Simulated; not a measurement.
# Ge2BaAl2, a composed functional: a self-consistent calculation at fixed positions

Program: an electronic-structure code (development build), plane waves with its own PAW datasets. The cell is strained, with displaced atoms. It was generated, and needn't be a real material.

## Input

Lengths are in Å, energies in eV and positions fractional. Keys for the starting density, mixing and convergence are left out.

```yaml
crystal:
  lattice:
    - [-0.054572, 4.064307, -0.016017]
    - [4.084431, -0.054572, 0.026993]
    - [1.971544, 2.030612, -6.492473]
  atoms:
    - { symbol: Ge, position: [0.435459, 0.344196, 0.275492] }
    - { symbol: Ge, position: [0.644571, 0.671521, 0.634706] }
    - { symbol: Ba, position: [0.009741, 0.970009, 0.997462] }
    - { symbol: Al, position: [0.765506, 0.219286, 0.51118] }
    - { symbol: Al, position: [0.195612, 0.684023, 0.471642] }
kpoints:
  mp_grid: { grid: [5, 5, 3], shift: [0.5, 0.0, 0.0] }
magnetization:
  spin_polarized: false
scf:
  occupations: { method: fermi_dirac }
  lower_state_search: "off"
hamiltonian:
  pseudopotentials: { kind: paw }
  xc:
    exchange: { pbe: { weight: 1.0, kappa: 0.837, mu: 0.2718 } }
    correlation: { pbe: { weight: 1.0, beta: 0.0312 } }
basis:
  ecutwfc: 420
```

## Result

- Free energy: -15782.4590 eV per cell, -3156.4918 eV per atom (its zero depends on the PAW datasets)
- Energy extrapolated to zero smearing: -15782.4428 eV per cell
- Valence electrons: 44
- k-points at the start of the run: 38
- Spin: not polarised

Electrons near each atom are the smooth valence density's integral over a sphere (radii in Å: Ge 1.40, Ba 1.40, Al 1.40). The spheres may overlap, only waves up to 11 Å⁻¹ are summed, and the values aren't ionic charges.

| Atom | Electrons |
|---|---|
| Ge 1 | 13.32 |
| Ge 2 | 13.66 |
| Ba 3 | 7.40 |
| Al 4 | 2.76 |
| Al 5 | 2.70 |

Long-wave Fourier components of the smooth valence density, as its integral over the cell times exp(-iG·r), in electrons:

| h k l | d, Å | Re | Im |
|---|---|---|---|
| 0 0 1 | 6.497 | -7.16 | -3.21 |
| 0 1 0 | 3.910 | -6.87 | 1.46 |
| 1 0 1 | 3.886 | -0.58 | -0.52 |
| 0 1 1 | 3.881 | -6.61 | -1.66 |
| 1 0 0 | 3.870 | -11.6 | 4.17 |
| 0 0 2 | 3.249 | -5.67 | -6.67 |
| 0 1 -1 | 2.991 | 21.7 | -5.75 |
| 1 0 2 | 2.975 | 21.9 | 5.86 |
| 1 0 -1 | 2.952 | 18.1 | -9.09 |
| 0 1 2 | 2.952 | 19.6 | 9.98 |
| 1 -1 0 | 2.919 | 19.8 | -4.23 |
| 1 1 1 | 2.842 | 20.3 | -0.29 |
| 1 -1 1 | 2.678 | -9.95 | -1.74 |
| 1 -1 -1 | 2.648 | 1.95 | -0.28 |

This state isn't known to be the ground state.
